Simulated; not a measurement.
# Sn4Au3Y4, r2SCAN: a self-consistent calculation at fixed positions

Program: an electronic-structure code (development build), plane waves with its own PAW datasets. The cell is a crystal's, with a point defect. It was generated, and needn't be a real material.

## Input

Lengths are in Å, energies in eV and positions fractional. Keys for the starting density, mixing and convergence are left out.

```yaml
crystal:
  lattice:
    - [7.468805, -0.015635, 0.010525]
    - [-0.009747, 4.658534, 0.00488]
    - [0.011321, 0.00842, 8.100284]
  atoms:
    - { symbol: Sn, position: [0.273854, 0.241149, 0.410815] }
    - { symbol: Sn, position: [0.205066, 0.755117, 0.894087] }
    - { symbol: Sn, position: [0.817808, 0.23167, 0.098814] }
    - { symbol: Sn, position: [0.695852, 0.738658, 0.57797] }
    - { symbol: Au, position: [0.212943, 0.281365, 0.084799] }
    - { symbol: Au, position: [0.301059, 0.746511, 0.594558] }
    - { symbol: Au, position: [0.812385, 0.725267, 0.878459] }
    - { symbol: "Y", position: [0.995035, 0.196699, 0.729011] }
    - { symbol: "Y", position: [0.490325, 0.748252, 0.197742] }
    - { symbol: "Y", position: [0.53841, 0.257446, 0.825302] }
    - { symbol: "Y", position: [0.980111, 0.739158, 0.287613] }
kpoints:
  mp_grid: { grid: [3, 4, 3], shift: [0.5, 0.0, 0.0] }
magnetization:
  spin_polarized: false
scf:
  occupations: { method: cold, width: 0.0208 }
  lower_state_search: "off"
hamiltonian:
  pseudopotentials: { kind: paw }
  xc: r2scan
basis:
  ecutwfc: 500
```

## Result

- Free energy: -79091.4302 eV per cell, -7190.1300 eV per atom (its zero depends on the PAW datasets)
- Energy extrapolated to zero smearing: -79091.4302 eV per cell
- Valence electrons: 157
- k-points at the start of the run: 19
- Spin: not polarised

Electrons near each atom are the smooth valence density's integral over a sphere (radii in Å: Sn 1.40, Au 1.40, Y 1.40). The spheres may overlap, only waves up to 11 Å⁻¹ are summed, and the values aren't ionic charges.

| Atom | Electrons |
|---|---|
| Sn 1 | 12.37 |
| Sn 2 | 12.51 |
| Sn 3 | 12.42 |
| Sn 4 | 12.36 |
| Au 5 | 17.99 |
| Au 6 | 17.98 |
| Au 7 | 18.05 |
| Y 8 | 8.85 |
| Y 9 | 8.71 |
| Y 10 | 8.78 |
| Y 11 | 8.78 |

Long-wave Fourier components of the smooth valence density, as its integral over the cell times exp(-iG·r), in electrons:

| h k l | d, Å | Re | Im |
|---|---|---|---|
| 0 0 1 | 8.100 | 15.6 | 12.5 |
| 1 0 0 | 7.469 | 8.07 | -15.4 |
| 1 0 1 | 5.499 | 4.36 | 9.10 |
| 1 0 -1 | 5.483 | 23.4 | 11.7 |
| 0 1 0 | 4.659 | -2.71 | 15.8 |
| 0 0 2 | 4.050 | 6.53 | -7.88 |
| 0 1 1 | 4.042 | -24.5 | -15.0 |
| 0 1 -1 | 4.035 | 19.0 | -17.2 |
| 1 -1 0 | 3.960 | 13.8 | 5.81 |
| 1 1 0 | 3.945 | -10.7 | -4.89 |
| 2 0 0 | 3.734 | -39.6 | 10.4 |
| 1 0 2 | 3.564 | -8.39 | -3.81 |
| 1 -1 -1 | 3.558 | -7.94 | 3.04 |
| 1 -1 1 | 3.557 | 5.92 | -9.02 |

This state isn't known to be the ground state.
